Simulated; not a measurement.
# LuICl3, PBE: a self-consistent calculation at fixed positions

Program: an electronic-structure code (development build), plane waves with its own PAW datasets. The system is an isolated atom, molecule or cluster in a periodic box.

## Input

Lengths are in Å, energies in eV and positions fractional. Keys for the starting density, mixing and convergence are left out.

```yaml
crystal:
  lattice:
    - [10.611825, 0.0, 0.0]
    - [0.0, 10.611825, 0.0]
    - [0.0, 0.0, 10.611825]
  atoms:
    - { symbol: Lu, position: [0.5, 0.5, 0.5] }
    - { symbol: I, position: [0.66805219, 0.66805219, 0.66805219] }
    - { symbol: Cl, position: [0.649887984, 0.350112016, 0.350112016] }
    - { symbol: Cl, position: [0.350112016, 0.649887984, 0.350112016] }
    - { symbol: Cl, position: [0.350112016, 0.350112016, 0.649887984] }
kpoints:
  mp_grid: { grid: [1, 1, 1], shift: [0.0, 0.0, 0.0] }
magnetization:
  spin_polarized: false
scf:
  occupations: { method: gaussian, width: 0.026 }
  lower_state_search: "off"
hamiltonian:
  pseudopotentials: { kind: paw }
  xc: pbe
basis:
  ecutwfc: 420
```

## Result

- Free energy: -25488.6942 eV per cell, -5097.7388 eV per atom (its zero depends on the PAW datasets)
- Energy extrapolated to zero smearing: -25488.6808 eV per cell
- Valence electrons: 63
- k-points at the start of the run: 1
- Spin: not polarised

Electrons near each atom are the smooth valence density's integral over a sphere (radii in Å: Lu 1.40, I 1.40, Cl 1.28). The spheres may overlap, only waves up to 11 Å⁻¹ are summed, and the values aren't ionic charges.

| Atom | Electrons |
|---|---|
| Lu 1 | 22.54 |
| I 2 | 14.98 |
| Cl 3 | 6.08 |
| Cl 4 | 6.08 |
| Cl 5 | 6.08 |

Long-wave Fourier components of the smooth valence density, as its integral over the cell times exp(-iG·r), in electrons:

| h k l | d, Å | Re | Im |
|---|---|---|---|
| 0 0 1 | 10.612 | -43.5 | 8.56 |
| 0 1 0 | 10.612 | -43.5 | 8.56 |
| 1 0 0 | 10.612 | -43.5 | 8.56 |
| 0 1 1 | 7.504 | 25.6 | -7.14 |
| 0 1 -1 | 7.504 | 40.5 | 0.00 |
| 1 0 1 | 7.504 | 25.6 | -7.14 |
| 1 0 -1 | 7.504 | 40.5 | 0.00 |
| 1 1 0 | 7.504 | 25.6 | -7.14 |
| 1 -1 0 | 7.504 | 40.5 | 0.00 |
| 1 1 1 | 6.127 | -17.9 | -14.9 |
| 1 1 -1 | 6.127 | -30.5 | 20.7 |
| 1 -1 1 | 6.127 | -30.5 | 20.7 |
| 1 -1 -1 | 6.127 | -30.5 | -20.7 |
| 0 0 2 | 5.306 | 8.88 | -6.66 |

This state isn't known to be the ground state.
